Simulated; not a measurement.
# Cr4Pb6, PBE: a self-consistent calculation at fixed positions

Program: an electronic-structure code (development build), plane waves with its own PAW datasets. The cell is a known structure type with other elements put in, at an estimated volume. It was generated, and needn't be a real material.

## Input

Lengths are in Å, energies in eV and positions fractional. Keys for the starting density, mixing and convergence are left out.

```yaml
crystal:
  lattice:
    - [6.528584, 0.0, 0.0]
    - [-3.264292, 5.653924, 0.0]
    - [-3.264292, 1.884641, 5.998267]
  atoms:
    - { symbol: Cr, position: [0.3463, 0.6537, 0.0389] }
    - { symbol: Cr, position: [0.1537, 0.8463, 0.4611] }
    - { symbol: Cr, position: [0.6537, 0.3463, 0.9611] }
    - { symbol: Cr, position: [0.8463, 0.1537, 0.5389] }
    - { symbol: Pb, position: [0.5643, 0.75, 0.75] }
    - { symbol: Pb, position: [0.25, 0.0643, 0.75] }
    - { symbol: Pb, position: [0.9357, 0.4357, 0.75] }
    - { symbol: Pb, position: [0.4357, 0.25, 0.25] }
    - { symbol: Pb, position: [0.75, 0.9357, 0.25] }
    - { symbol: Pb, position: [0.0643, 0.5643, 0.25] }
kpoints:
  mp_grid: { grid: [4, 4, 3], shift: [0.0, 0.0, 0.0] }
magnetization:
  spin_polarized: false
scf:
  occupations: { method: fermi_dirac }
  lower_state_search: "off"
hamiltonian:
  pseudopotentials: { kind: paw }
  xc: pbe
basis:
  ecutwfc: 420
```

## Result

- Free energy: -84937.5985 eV per cell, -8493.7598 eV per atom (its zero depends on the PAW datasets)
- Energy extrapolated to zero smearing: -84937.2357 eV per cell
- Valence electrons: 140
- k-points at the start of the run: 17
- Spin: not polarised

Electrons near each atom are the smooth valence density's integral over a sphere (radii in Å: Cr 1.40, Pb 1.40). The spheres may overlap, only waves up to 11 Å⁻¹ are summed, and the values aren't ionic charges.

| Atom | Electrons |
|---|---|
| Cr 1 | 13.53 |
| Cr 2 | 13.53 |
| Cr 3 | 13.53 |
| Cr 4 | 13.53 |
| Pb 5 | 12.26 |
| Pb 6 | 12.26 |
| Pb 7 | 12.26 |
| Pb 8 | 12.26 |
| Pb 9 | 12.26 |
| Pb 10 | 12.26 |

Long-wave Fourier components of the smooth valence density, as its integral over the cell times exp(-iG·r), in electrons:

| h k l | d, Å | Re | Im |
|---|---|---|---|
| 1 0 -1 | 4.787 | -21.1 | 0.00 |
| 1 -1 0 | 4.787 | -21.1 | 0.00 |
| 0 1 1 | 4.787 | -21.1 | 0.00 |
| 1 0 1 | 3.520 | -27.4 | 0.00 |
| 0 1 -1 | 3.520 | -27.4 | 0.00 |
| 1 -1 -2 | 3.520 | -27.4 | 0.00 |
| 2 -1 -1 | 3.264 | 15.7 | 0.00 |
| 1 1 0 | 3.264 | 15.7 | 0.00 |
| 1 -2 -1 | 3.264 | 15.7 | 0.00 |
| 0 0 2 | 2.999 | -11.8 | 0.00 |
| 2 -1 0 | 2.867 | -36.4 | 0.00 |
| 1 1 1 | 2.867 | 36.4 | 0.00 |
| 1 1 -1 | 2.867 | -36.4 | 0.00 |
| 1 -2 0 | 2.867 | 36.4 | 0.00 |

This state isn't known to be the ground state.
